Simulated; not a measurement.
# Lu6Sb2Fe, a composed functional: a self-consistent calculation at fixed positions

Program: an electronic-structure code (development build), plane waves with its own PAW datasets. The cell is disordered. It was generated, and needn't be a real material.

## Input

Lengths are in Å, energies in eV and positions fractional. Keys for the starting density, mixing and convergence are left out.

```yaml
crystal:
  lattice:
    - [6.384834, 1.617755, -0.11086]
    - [-0.766125, 5.584801, 0.044775]
    - [0.28583, 1.175678, 6.737741]
  atoms:
    - { symbol: Lu, position: [0.296398, 0.766516, 0.364193] }
    - { symbol: Lu, position: [0.485708, 0.276671, 0.221714] }
    - { symbol: Lu, position: [0.913896, 0.354545, 0.978715] }
    - { symbol: Sb, position: [0.286269, 0.01865, 0.964014] }
    - { symbol: Sb, position: [0.671011, 0.831445, 0.978674] }
    - { symbol: Lu, position: [0.149018, 0.215809, 0.579653] }
    - { symbol: Lu, position: [0.834932, 0.622296, 0.361824] }
    - { symbol: Lu, position: [0.488227, 0.486463, 0.759738] }
    - { symbol: Fe, position: [0.754525, 0.05941, 0.531258] }
kpoints:
  mp_grid: { grid: [3, 3, 3], shift: [0.5, 0.5, 0.0] }
magnetization:
  spin_polarized: false
scf:
  occupations: { method: methfessel_paxton, width: 0.023 }
  lower_state_search: "off"
hamiltonian:
  pseudopotentials: { kind: paw }
  xc: { exchange: { slater: 0.19, rpw86: 0.81 }, correlation: vwn5 }
basis:
  ecutwfc: 420
```

## Result

- Free energy: -106469.3311 eV per cell, -11829.9257 eV per atom (its zero depends on the PAW datasets)
- Energy extrapolated to zero smearing: -106469.3308 eV per cell
- Valence electrons: 196
- k-points at the start of the run: 14
- Spin: not polarised

Electrons near each atom are the smooth valence density's integral over a sphere (radii in Å: Lu 1.40, Sb 1.40, Fe 1.40). The spheres may overlap, only waves up to 11 Å⁻¹ are summed, and the values aren't ionic charges.

| Atom | Electrons |
|---|---|
| Lu 1 | 23.01 |
| Lu 2 | 23.03 |
| Lu 3 | 22.92 |
| Sb 4 | 13.49 |
| Sb 5 | 13.33 |
| Lu 6 | 23.03 |
| Lu 7 | 22.94 |
| Lu 8 | 22.93 |
| Fe 9 | 15.27 |

Long-wave Fourier components of the smooth valence density, as its integral over the cell times exp(-iG·r), in electrons:

| h k l | d, Å | Re | Im |
|---|---|---|---|
| 0 0 1 | 6.735 | -10.4 | -12.7 |
| 1 0 0 | 6.539 | -16.1 | 1.10 |
| 0 1 0 | 5.524 | -15.6 | -21.1 |
| 1 0 1 | 4.808 | -6.11 | 15.4 |
| 0 1 1 | 4.669 | 14.5 | -12.6 |
| 1 0 -1 | 4.583 | -12.9 | 8.74 |
| 1 1 0 | 4.449 | -4.95 | -23.5 |
| 1 1 1 | 4.034 | 7.74 | -5.25 |
| 1 -1 0 | 4.023 | 9.83 | -8.96 |
| 0 1 -1 | 3.961 | -24.7 | -9.77 |
| 1 -1 -1 | 3.602 | 22.2 | -37.2 |
| 1 1 -1 | 3.457 | -22.7 | -25.2 |
| 0 0 2 | 3.368 | 16.2 | 23.7 |
| 1 -1 1 | 3.322 | -45.8 | 22.6 |

This state isn't known to be the ground state.
